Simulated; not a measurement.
# YCeRh4, r2SCAN: a self-consistent calculation at fixed positions

Program: an electronic-structure code (development build), plane waves with its own PAW datasets. The cell is a crystal's, with a point defect. It was generated, and needn't be a real material.

## Input

Lengths are in Å, energies in eV and positions fractional. Keys for the starting density, mixing and convergence are left out.

```yaml
crystal:
  lattice:
    - [0.010687, 3.949756, 3.788344]
    - [3.818412, 0.034747, 3.764283]
    - [3.847243, 3.954527, 0.005916]
  atoms:
    - { symbol: "Y", position: [0.986629, 0.020939, 0.999665] }
    - { symbol: Ce, position: [0.251756, 0.217171, 0.284187] }
    - { symbol: Rh, position: [0.593544, 0.60747, 0.623009] }
    - { symbol: Rh, position: [0.125238, 0.664191, 0.597585] }
    - { symbol: Rh, position: [0.618106, 0.615625, 0.145266] }
    - { symbol: Rh, position: [0.6275, 0.142977, 0.593893] }
kpoints:
  mp_grid: { grid: [4, 4, 4], shift: [0.5, 0.0, 0.5] }
magnetization:
  spin_polarized: false
scf:
  occupations: { method: fermi_dirac, width: 0.1339 }
  lower_state_search: standard
hamiltonian:
  pseudopotentials: { kind: paw }
  xc: r2scan
basis:
  ecutwfc: 500
```

## Result

- Free energy: -36114.1610 eV per cell, -6019.0268 eV per atom (its zero depends on the PAW datasets)
- Energy extrapolated to zero smearing: -36113.9424 eV per cell
- Valence electrons: 91
- k-points at the start of the run: 32
- Spin: not polarised

Electrons near each atom are the smooth valence density's integral over a sphere (radii in Å: Y 1.40, Ce 1.40, Rh 1.40). The spheres may overlap, only waves up to 11 Å⁻¹ are summed, and the values aren't ionic charges.

| Atom | Electrons |
|---|---|
| Y 1 | 8.85 |
| Ce 2 | 9.41 |
| Rh 3 | 16.39 |
| Rh 4 | 16.38 |
| Rh 5 | 16.37 |
| Rh 6 | 16.40 |

Long-wave Fourier components of the smooth valence density, as its integral over the cell times exp(-iG·r), in electrons:

| h k l | d, Å | Re | Im |
|---|---|---|---|
| 1 1 1 | 4.457 | -15.5 | -9.31 |
| 0 0 1 | 4.449 | -18.1 | 6.91 |
| 1 0 0 | 4.442 | -14.0 | 10.1 |
| 0 1 0 | 4.405 | -10.4 | 10.4 |
| 1 0 1 | 3.934 | 4.21 | 2.33 |
| 0 1 1 | 3.827 | 0.57 | -0.75 |
| 1 1 0 | 3.773 | 10.2 | -1.37 |
| 1 1 2 | 2.757 | 8.57 | 0.68 |
| 2 1 1 | 2.734 | 9.61 | -3.38 |
| 1 -1 0 | 2.729 | 8.39 | -2.51 |
| 0 1 -1 | 2.713 | 7.55 | -0.92 |
| 1 0 -1 | 2.693 | 7.91 | 0.92 |
| 1 2 1 | 2.680 | 8.29 | -6.45 |
| 2 1 2 | 2.368 | 15.9 | -12.2 |

This state isn't known to be the ground state.
